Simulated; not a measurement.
# In4Ni4Sc4, a composed functional +U: a self-consistent calculation at fixed positions

Program: an electronic-structure code (development build), plane waves with its own PAW datasets. The cell is a known structure type with other elements put in, at an estimated volume. It was generated, and needn't be a real material.

## Input

Lengths are in Å, energies in eV and positions fractional. Keys for the starting density, mixing and convergence are left out.

```yaml
crystal:
  lattice:
    - [6.572539, 0.0, 0.0]
    - [0.0, 4.298689, 0.0]
    - [0.0, 0.0, 7.476325]
  atoms:
    - { symbol: In, position: [0.2161, 0.25, 0.592] }
    - { symbol: In, position: [0.2839, 0.75, 0.092] }
    - { symbol: In, position: [0.7161, 0.25, 0.908] }
    - { symbol: In, position: [0.7839, 0.75, 0.408] }
    - { symbol: Ni, position: [0.802, 0.25, 0.569] }
    - { symbol: Ni, position: [0.698, 0.75, 0.069] }
    - { symbol: Ni, position: [0.302, 0.25, 0.931] }
    - { symbol: Ni, position: [0.198, 0.75, 0.431] }
    - { symbol: Sc, position: [0.538, 0.25, 0.285] }
    - { symbol: Sc, position: [0.962, 0.75, 0.785] }
    - { symbol: Sc, position: [0.038, 0.25, 0.215] }
    - { symbol: Sc, position: [0.462, 0.75, 0.715] }
kpoints:
  mp_grid: { grid: [3, 4, 3], shift: [0.5, 0.5, 0.5] }
magnetization:
  spin_polarized: false
scf:
  occupations: { method: fermi_dirac }
  lower_state_search: "off"
hamiltonian:
  pseudopotentials: { kind: paw }
  xc: { exchange: { rpbe: 0.29, rpw86: 0.71 }, correlation: lda }
  hubbard:
    projectors: all-electron-ortho-atomic
    sites: [{ species: Ni, l: d, u_eff: 2.96 }]
basis:
  ecutwfc: 420
```

## Result

- Free energy: -55015.4134 eV per cell, -4584.6178 eV per atom (its zero depends on the PAW datasets)
- Energy extrapolated to zero smearing: -55015.2765 eV per cell
- Valence electrons: 168
- k-points at the start of the run: 8
- Spin: not polarised

Electrons near each atom are the smooth valence density's integral over a sphere (radii in Å: In 1.40, Ni 1.38, Sc 1.40). The spheres may overlap, only waves up to 11 Å⁻¹ are summed, and the values aren't ionic charges.

| Atom | Electrons |
|---|---|
| In 1 | 11.88 |
| In 2 | 11.88 |
| In 3 | 11.88 |
| In 4 | 11.88 |
| Ni 5 | 17.86 |
| Ni 6 | 17.86 |
| Ni 7 | 17.86 |
| Ni 8 | 17.86 |
| Sc 9 | 9.58 |
| Sc 10 | 9.58 |
| Sc 11 | 9.58 |
| Sc 12 | 9.58 |

Eigenvalues of the Hubbard occupation matrices (for one spin):

- Ni 5 3d: 0.89 0.90 0.91 0.92 0.93
- Ni 6 3d: 0.89 0.90 0.91 0.92 0.93
- Ni 7 3d: 0.89 0.90 0.91 0.92 0.93
- Ni 8 3d: 0.89 0.90 0.91 0.92 0.93

Long-wave Fourier components of the smooth valence density, as the integral over the cell of the density times exp(-iG·r), in electrons:

| h k l | d, Å | Re | Im |
|---|---|---|---|
| 1 0 1 | 4.936 | -18.9 | 0.00 |
| 1 0 -1 | 4.936 | -18.9 | 0.00 |
| 0 0 2 | 3.738 | 26.3 | 0.00 |
| 0 1 1 | 3.727 | 15.7 | 0.00 |
| 0 1 -1 | 3.727 | -15.7 | 0.00 |
| 2 0 0 | 3.286 | -51.5 | 0.00 |
| 1 0 2 | 3.249 | 9.29 | 0.00 |
| 1 0 -2 | 3.249 | -9.29 | 0.00 |
| 1 1 1 | 3.242 | -23.8 | 0.00 |
| 1 1 -1 | 3.242 | -23.8 | 0.00 |
| 1 -1 1 | 3.242 | 23.8 | 0.00 |
| 1 -1 -1 | 3.242 | 23.8 | 0.00 |
| 2 0 1 | 3.009 | -18.6 | 0.00 |
| 2 0 -1 | 3.009 | 18.6 | 0.00 |

This state isn't known to be the ground state. Spin polarisation was switched off, and a magnetic state may lie much lower.
